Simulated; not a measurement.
# Li4Ge2ZrAu8Sr4Si8, r2SCAN: a self-consistent calculation at fixed positions

Program: an electronic-structure code (development build), plane waves with its own PAW datasets. The cell is a stack of two films. It was generated, and needn't be a real material.

## Input

Lengths are in Å, energies in eV and positions fractional. Keys for the starting density, mixing and convergence are left out.

```yaml
crystal:
  lattice:
    - [6.429608, -0.01871, 0.023406]
    - [1.690927, -4.415769, 0.006366]
    - [0.070601, -0.001149, 19.574409]
  atoms:
    - { symbol: Li, position: [0.788564, 0.07803, 0.131337] }
    - { symbol: Li, position: [0.009301, 0.495855, 0.220474] }
    - { symbol: Li, position: [0.251568, 0.860501, 0.143235] }
    - { symbol: Li, position: [0.638495, 0.695906, 0.181838] }
    - { symbol: Ge, position: [0.379969, 0.379857, 0.081186] }
    - { symbol: Ge, position: [0.610993, 0.703498, 0.009827] }
    - { symbol: Zr, position: [0.992376, 0.548779, 0.061989] }
    - { symbol: Au, position: [0.371304, 0.492745, 0.294081] }
    - { symbol: Au, position: [0.563942, 0.376725, 0.469716] }
    - { symbol: Au, position: [0.909449, 0.221199, 0.667483] }
    - { symbol: Au, position: [0.224398, 0.061941, 0.845455] }
    - { symbol: Au, position: [0.43891, 0.981164, 0.387402] }
    - { symbol: Au, position: [0.757678, 0.809367, 0.571813] }
    - { symbol: Au, position: [0.078515, 0.625381, 0.778201] }
    - { symbol: Au, position: [0.387604, 0.48828, 0.951349] }
    - { symbol: Sr, position: [0.891389, 0.224582, 0.353229] }
    - { symbol: Sr, position: [0.246774, 0.031073, 0.529192] }
    - { symbol: Sr, position: [0.519034, 0.911328, 0.715729] }
    - { symbol: Sr, position: [0.805052, 0.804333, 0.903287] }
    - { symbol: Si, position: [0.237995, 0.573887, 0.399607] }
    - { symbol: Si, position: [0.566103, 0.309163, 0.602389] }
    - { symbol: Si, position: [0.920631, 0.199382, 0.786073] }
    - { symbol: Si, position: [0.210754, 0.112509, 0.96134] }
    - { symbol: Si, position: [0.504908, 0.971736, 0.279568] }
    - { symbol: Si, position: [0.805771, 0.733398, 0.446093] }
    - { symbol: Si, position: [0.125329, 0.602486, 0.64463] }
    - { symbol: Si, position: [0.431556, 0.538816, 0.830452] }
kpoints:
  mp_grid: { grid: [3, 4, 1], shift: [0.5, 0.0, 0.0] }
magnetization:
  spin_polarized: false
scf:
  occupations: { method: fermi_dirac }
  lower_state_search: "off"
hamiltonian:
  pseudopotentials: { kind: paw }
  xc: r2scan
basis:
  ecutwfc: 500
```

## Result

- Free energy: -138261.4461 eV per cell, -5120.7943 eV per atom (its zero depends on the PAW datasets)
- Energy extrapolated to zero smearing: -138261.2291 eV per cell
- Valence electrons: 276
- k-points at the start of the run: 7
- Spin: not polarised

Electrons near each atom are the smooth valence density's integral over a sphere (radii in Å: Li 1.40, Ge 1.40, Zr 1.40, Au 1.40, Sr 1.40, Si 1.40). The spheres may overlap, only waves up to 11 Å⁻¹ are summed, and the values aren't ionic charges.

| Atom | Electrons |
|---|---|
| Li 1 | 2.67 |
| Li 2 | 2.57 |
| Li 3 | 2.66 |
| Li 4 | 2.83 |
| Ge 5 | 13.10 |
| Ge 6 | 13.26 |
| Zr 7 | 10.19 |
| Au 8 | 18.15 |
| Au 9 | 18.04 |
| Au 10 | 18.05 |
| Au 11 | 18.38 |
| Au 12 | 18.25 |
| Au 13 | 18.05 |
| Au 14 | 18.12 |
| Au 15 | 18.21 |
| Sr 16 | 8.10 |
| Sr 17 | 8.07 |
| Sr 18 | 8.08 |
| Sr 19 | 8.18 |
| Si 20 | 3.70 |
| Si 21 | 3.49 |
| Si 22 | 3.89 |
| Si 23 | 3.48 |
| Si 24 | 3.83 |
| Si 25 | 3.34 |
| Si 26 | 3.15 |
| Si 27 | 3.57 |

Long-wave Fourier components of the smooth valence density, as its integral over the cell times exp(-iG·r), in electrons:

| h k l | d, Å | Re | Im |
|---|---|---|---|
| 0 0 1 | 19.574 | -5.87 | 23.4 |
| 0 0 2 | 9.787 | 20.1 | 24.7 |
| 0 0 3 | 6.525 | 20.0 | -14.0 |
| 1 0 0 | 5.998 | -30.9 | -17.8 |
| 1 0 1 | 5.745 | -0.03 | 11.8 |
| 1 0 -1 | 5.724 | 12.2 | -69.7 |
| 1 0 2 | 5.129 | -0.75 | -5.31 |
| 1 0 -2 | 5.098 | -74.1 | 45.4 |
| 0 0 4 | 4.894 | -2.46 | -21.6 |
| 1 0 3 | 4.430 | -21.1 | 7.96 |
| 0 1 0 | 4.411 | -20.7 | 3.88 |
| 1 0 -3 | 4.401 | -3.43 | 14.2 |
| 1 1 0 | 4.387 | -8.70 | 9.99 |
| 0 1 1 | 4.303 | -37.8 | 33.7 |

This state isn't known to be the ground state.
